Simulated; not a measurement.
# SrGe2Au2, HSE06: a self-consistent calculation at fixed positions

Program: an electronic-structure code (development build), plane waves with its own PAW datasets. The cell matches entry 7209408 of the Crystallography Open Database, at 0.993 times its volume per atom.

## Input

Lengths are in Å, energies in eV and positions fractional. Keys for the starting density, mixing and convergence are left out.

```yaml
crystal:
  lattice:
    - [0.0, 4.498725, 0.0]
    - [4.498725, 0.0, 0.0]
    - [2.249363, 2.249363, -5.162063]
  atoms:
    - { symbol: Sr, position: [0.0, 0.0, 0.0] }
    - { symbol: Ge, position: [0.381, 0.381, 0.238] }
    - { symbol: Ge, position: [0.619, 0.619, 0.762] }
    - { symbol: Au, position: [0.75, 0.25, 0.5] }
    - { symbol: Au, position: [0.25, 0.75, 0.5] }
kpoints:
  mp_grid: { grid: [3, 3, 2], shift: [0, 0, 0] }
magnetization:
  spin_polarized: false
scf:
  occupations: { method: fermi_dirac }
hamiltonian:
  pseudopotentials: { kind: paw }
  xc: hse06
basis:
  ecutwfc: 420
```

## Result

The hybrid ran on the mesh above. Its free energy and density were then corrected to a 5×5×4 mesh, by adding the change that a PBE run showed between the two meshes.

- Free energy: -38445.4309 eV per cell, -7689.0862 eV per atom (its zero depends on the PAW datasets)
- Valence electrons: 76
- k-points at the start of the run: 8
- Spin: not polarised

Electrons near each atom are the smooth valence density's integral over a sphere (radii in Å: Sr 1.40, Ge 1.40, Au 1.40). The spheres may overlap, only waves up to 11 Å⁻¹ are summed, and the values aren't ionic charges.

| Atom | Electrons |
|---|---|
| Sr 1 | 7.96 |
| Ge 2 | 13.08 |
| Ge 3 | 13.08 |
| Au 4 | 18.01 |
| Au 5 | 18.01 |

Long-wave Fourier components of the smooth valence density, as its integral over the cell times exp(-iG·r), in electrons:

| h k l | d, Å | Re | Im |
|---|---|---|---|
| 0 0 1 | 5.162 | -22.8 | 0.00 |
| 0 1 0 | 4.124 | -10.2 | 0.00 |
| 0 1 1 | 4.124 | -10.2 | 0.00 |
| 1 0 0 | 4.124 | -10.2 | 0.00 |
| 1 0 1 | 4.124 | -10.2 | 0.00 |
| 1 1 1 | 3.181 | 0.17 | 0.00 |
| 1 -1 0 | 3.181 | 0.16 | 0.00 |
| 0 1 2 | 2.733 | 15.4 | 0.00 |
| 0 1 -1 | 2.733 | 15.4 | 0.00 |
| 1 0 2 | 2.733 | 15.4 | 0.00 |
| 1 0 -1 | 2.733 | 15.4 | 0.00 |
| 1 1 0 | 2.708 | 26.7 | 0.00 |
| 1 1 2 | 2.708 | 26.6 | 0.00 |
| 1 -1 1 | 2.708 | 26.6 | 0.00 |

This state isn't known to be the ground state.
